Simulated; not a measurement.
# Cu2F4, a composed functional: a self-consistent calculation at fixed positions

Program: an electronic-structure code (development build), plane waves with its own PAW datasets. The cell is strained, with displaced atoms. It was generated, and needn't be a real material.

## Input

Lengths are in Å, energies in eV and positions fractional. Keys for the starting density, mixing and convergence are left out.

```yaml
crystal:
  lattice:
    - [3.44637, -0.015095, -0.014185]
    - [-0.020843, 4.679821, 0.047717]
    - [0.541228, 0.045488, 4.735093]
  atoms:
    - { symbol: Cu, position: [0.988369, 0.002034, 0.002876], spin: 1.0 }
    - { symbol: Cu, position: [0.474504, 0.52673, 0.509823], spin: -1.0 }
    - { symbol: F, position: [0.945907, 0.313284, 0.278482] }
    - { symbol: F, position: [0.553752, 0.800071, 0.191531] }
    - { symbol: F, position: [0.046731, 0.720183, 0.709073] }
    - { symbol: F, position: [0.476783, 0.212228, 0.787206] }
kpoints:
  mp_grid: { grid: [5, 4, 4], shift: [0, 0, 0] }
magnetization:
  spin_polarized: true
scf:
  occupations: { method: fermi_dirac }
hamiltonian:
  pseudopotentials: { kind: paw }
  xc: { exchange: pbe, correlation: pbe, exx: { coeff: 0.089 } }
basis:
  ecutwfc: 420
```

## Result

- Free energy: -16481.0747 eV per cell, -2746.8458 eV per atom (its zero depends on the PAW datasets)
- Energy extrapolated to zero smearing: -16481.0747 eV per cell
- Valence electrons: 66
- k-points at the start of the run: 42
- Spin: collinear
- Total spin moment of the cell: about 0.0 μB

Electrons near each atom are the smooth valence density's integral over a sphere (radii in Å: Cu 1.40, F 0.96). The spheres may overlap, only waves up to 11 Å⁻¹ are summed, and the values aren't ionic charges. The spin moments are the program's own, from other spheres that don't overlap.

| Atom | Electrons | Spin moment, μB |
|---|---|---|
| Cu 1 | 18.52 | 0.73 |
| Cu 2 | 18.45 | -0.73 |
| F 3 | 6.68 | 0.01 |
| F 4 | 6.72 | 0.01 |
| F 5 | 6.71 | -0.01 |
| F 6 | 6.69 | -0.02 |

Long-wave Fourier components of the smooth valence density, as its integral over the cell times exp(-iG·r), in electrons:

| h k l | d, Å | Re | Im |
|---|---|---|---|
| 0 0 1 | 4.737 | 1.05 | 0.85 |
| 0 1 0 | 4.679 | 0.04 | 2.75 |
| 1 0 0 | 3.425 | -0.03 | 0.04 |
| 0 1 1 | 3.363 | 31.0 | -2.88 |
| 0 1 -1 | 3.296 | 31.4 | -2.12 |
| 1 0 1 | 2.933 | 28.7 | 2.25 |
| 1 -1 0 | 2.779 | 20.7 | 4.93 |
| 1 1 0 | 2.749 | 22.7 | 1.40 |
| 1 0 -1 | 2.642 | 16.4 | 5.17 |
| 1 1 1 | 2.488 | -18.9 | 2.53 |
| 1 -1 1 | 2.481 | 18.4 | -1.01 |
| 0 0 2 | 2.368 | 9.39 | -3.76 |
| 0 2 0 | 2.340 | 9.29 | -2.29 |
| 1 -1 -1 | 2.320 | -14.2 | -2.97 |

This state isn't known to be the ground state.
